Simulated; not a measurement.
# Tm2Pb6, a composed functional: a self-consistent calculation at fixed positions

Program: an electronic-structure code (development build), plane waves with its own PAW datasets. The cell is strained, with displaced atoms. It was generated, and needn't be a real material.

## Input

Lengths are in Å, energies in eV and positions fractional. Keys for the starting density, mixing and convergence are left out.

```yaml
crystal:
  lattice:
    - [9.553862, -0.000924, 0.022123]
    - [-0.000462, 4.796587, -0.002621]
    - [0.011062, -0.002621, 4.811055]
  atoms:
    - { symbol: Tm, position: [0.006351, 0.01374, 0.983476] }
    - { symbol: Tm, position: [0.489908, 0.016496, 0.982475] }
    - { symbol: Pb, position: [0.009458, 0.482515, 0.496359] }
    - { symbol: Pb, position: [0.50139, 0.495902, 0.499386] }
    - { symbol: Pb, position: [0.251567, 0.014429, 0.470599] }
    - { symbol: Pb, position: [0.761647, 0.010971, 0.514093] }
    - { symbol: Pb, position: [0.247995, 0.510876, 0.014098] }
    - { symbol: Pb, position: [0.742696, 0.475521, 0.976297] }
kpoints:
  mp_grid: { grid: [2, 4, 4], shift: [0.0, 0.5, 0.5] }
magnetization:
  spin_polarized: false
scf:
  occupations: { method: fermi_dirac, width: 0.055 }
  lower_state_search: "off"
hamiltonian:
  pseudopotentials: { kind: paw }
  xc:
    exchange: { pbe: { weight: 1.0, kappa: 0.767, mu: 0.107 } }
    correlation: pbe
basis:
  ecutwfc: 420
```

## Result

- Free energy: -95769.3657 eV per cell, -11971.1707 eV per atom (its zero depends on the PAW datasets)
- Energy extrapolated to zero smearing: -95769.2033 eV per cell
- Valence electrons: 130
- k-points at the start of the run: 16
- Spin: not polarised

Electrons near each atom are the smooth valence density's integral over a sphere (radii in Å: Tm 1.40, Pb 1.40). The spheres may overlap, only waves up to 11 Å⁻¹ are summed, and the values aren't ionic charges.

| Atom | Electrons |
|---|---|
| Tm 1 | 20.88 |
| Tm 2 | 20.88 |
| Pb 3 | 12.06 |
| Pb 4 | 12.04 |
| Pb 5 | 12.07 |
| Pb 6 | 12.04 |
| Pb 7 | 12.07 |
| Pb 8 | 12.05 |

Long-wave Fourier components of the smooth valence density, as its integral over the cell times exp(-iG·r), in electrons:

| h k l | d, Å | Re | Im |
|---|---|---|---|
| 1 0 0 | 9.554 | 0.40 | -2.97 |
| 0 0 1 | 4.811 | 17.1 | 3.47 |
| 0 1 0 | 4.797 | 17.3 | -7.72 |
| 2 0 0 | 4.777 | 17.2 | -0.02 |
| 1 0 1 | 4.305 | -5.78 | -1.90 |
| 1 0 -1 | 4.289 | 3.97 | -1.30 |
| 1 -1 0 | 4.287 | -0.66 | -0.85 |
| 1 1 0 | 4.286 | 2.82 | -1.80 |
| 0 1 -1 | 3.399 | 16.3 | -3.96 |
| 2 0 1 | 3.398 | 16.2 | 3.24 |
| 0 1 1 | 3.395 | 17.3 | 1.08 |
| 2 -1 0 | 3.385 | 16.5 | 6.56 |
| 2 1 0 | 3.384 | 16.5 | 1.98 |
| 2 0 -1 | 3.382 | 16.4 | -4.08 |

This state isn't known to be the ground state.
